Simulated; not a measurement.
# Cd3Au3Tb3, PBE: a self-consistent calculation at fixed positions

Program: an electronic-structure code (development build), plane waves with its own PAW datasets. The cell is a known structure type with other elements put in, at an estimated volume. It was generated, and needn't be a real material.

## Input

Lengths are in Å, energies in eV and positions fractional. Keys for the starting density, mixing and convergence are left out.

```yaml
crystal:
  lattice:
    - [3.89226461, 6.74159864, 0.0]
    - [-3.89226461, 6.74159864, 0.0]
    - [0.0, 0.0, 4.11801815]
  atoms:
    - { symbol: Cd, position: [0.75076, 0.24924, 0.5] }
    - { symbol: Cd, position: [0.24924, 0.0, 0.5] }
    - { symbol: Cd, position: [0.0, 0.75076, 0.5] }
    - { symbol: Au, position: [0.0, 0.0, 0.0] }
    - { symbol: Tb, position: [0.40929, 0.59071, 0.0], spin: 6.0 }
    - { symbol: Tb, position: [0.59071, 0.0, 0.0], spin: 6.0 }
    - { symbol: Tb, position: [0.0, 0.40929, 0.0], spin: 6.0 }
    - { symbol: Au, position: [0.6667, 0.6666, 0.5] }
    - { symbol: Au, position: [0.3333, 0.3334, 0.5] }
kpoints:
  mp_grid: { grid: [3, 3, 5], shift: [0.0, 0.0, 0.0] }
magnetization:
  spin_polarized: true
scf:
  occupations: { method: fermi_dirac }
hamiltonian:
  pseudopotentials: { kind: paw }
  xc: pbe
basis:
  ecutwfc: 420
```

## Result

- Free energy: -94048.6374 eV per cell, -10449.8486 eV per atom (its zero depends on the PAW datasets)
- Energy extrapolated to zero smearing: -94048.2628 eV per cell
- Valence electrons: 174
- k-points at the start of the run: 23 (the crystal's symmetry wasn't imposed)
- Spin: collinear
- Total spin moment of the cell: about 18.2 μB

Electrons near each atom are the smooth valence density's integral over a sphere (radii in Å: Cd 1.40, Au 1.40, Tb 1.40). The spheres may overlap, only waves up to 11 Å⁻¹ are summed, and the values aren't ionic charges. The spin moments are the program's own, from other spheres that don't overlap.

| Atom | Electrons | Spin moment, μB |
|---|---|---|
| Cd 1 | 18.79 | 0.01 |
| Cd 2 | 18.79 | 0.01 |
| Cd 3 | 18.79 | 0.01 |
| Au 4 | 17.92 | 0.02 |
| Tb 5 | 16.67 | 5.82 |
| Tb 6 | 16.66 | 5.82 |
| Tb 7 | 16.67 | 5.82 |
| Au 8 | 17.89 | 0.02 |
| Au 9 | 17.89 | 0.02 |

Long-wave Fourier components of the smooth valence density, as the integral over the cell of the density times exp(-iG·r), in electrons:

| h k l | d, Å | Re | Im |
|---|---|---|---|
| 0 1 0 | 6.742 | 6.98 | 0.00 |
| 1 0 0 | 6.742 | 7.00 | 0.00 |
| 1 1 0 | 6.742 | 7.00 | 0.00 |
| 0 0 1 | 4.118 | -20.3 | 0.00 |
| 1 -1 0 | 3.892 | 9.69 | -3.93 |
| 1 2 0 | 3.892 | 9.69 | -3.93 |
| 2 1 0 | 3.892 | 9.69 | 3.93 |
| 0 1 1 | 3.514 | 2.83 | 0.00 |
| 0 1 -1 | 3.514 | 2.83 | 0.00 |
| 1 0 1 | 3.514 | 2.81 | 0.00 |
| 1 0 -1 | 3.514 | 2.81 | 0.00 |
| 1 1 1 | 3.514 | 2.81 | 0.00 |
| 1 1 -1 | 3.514 | 2.81 | 0.00 |
| 0 2 0 | 3.371 | 8.48 | 0.00 |

This state isn't known to be the ground state. An open f shell has many self-consistent states, and a run often ends in a higher one.
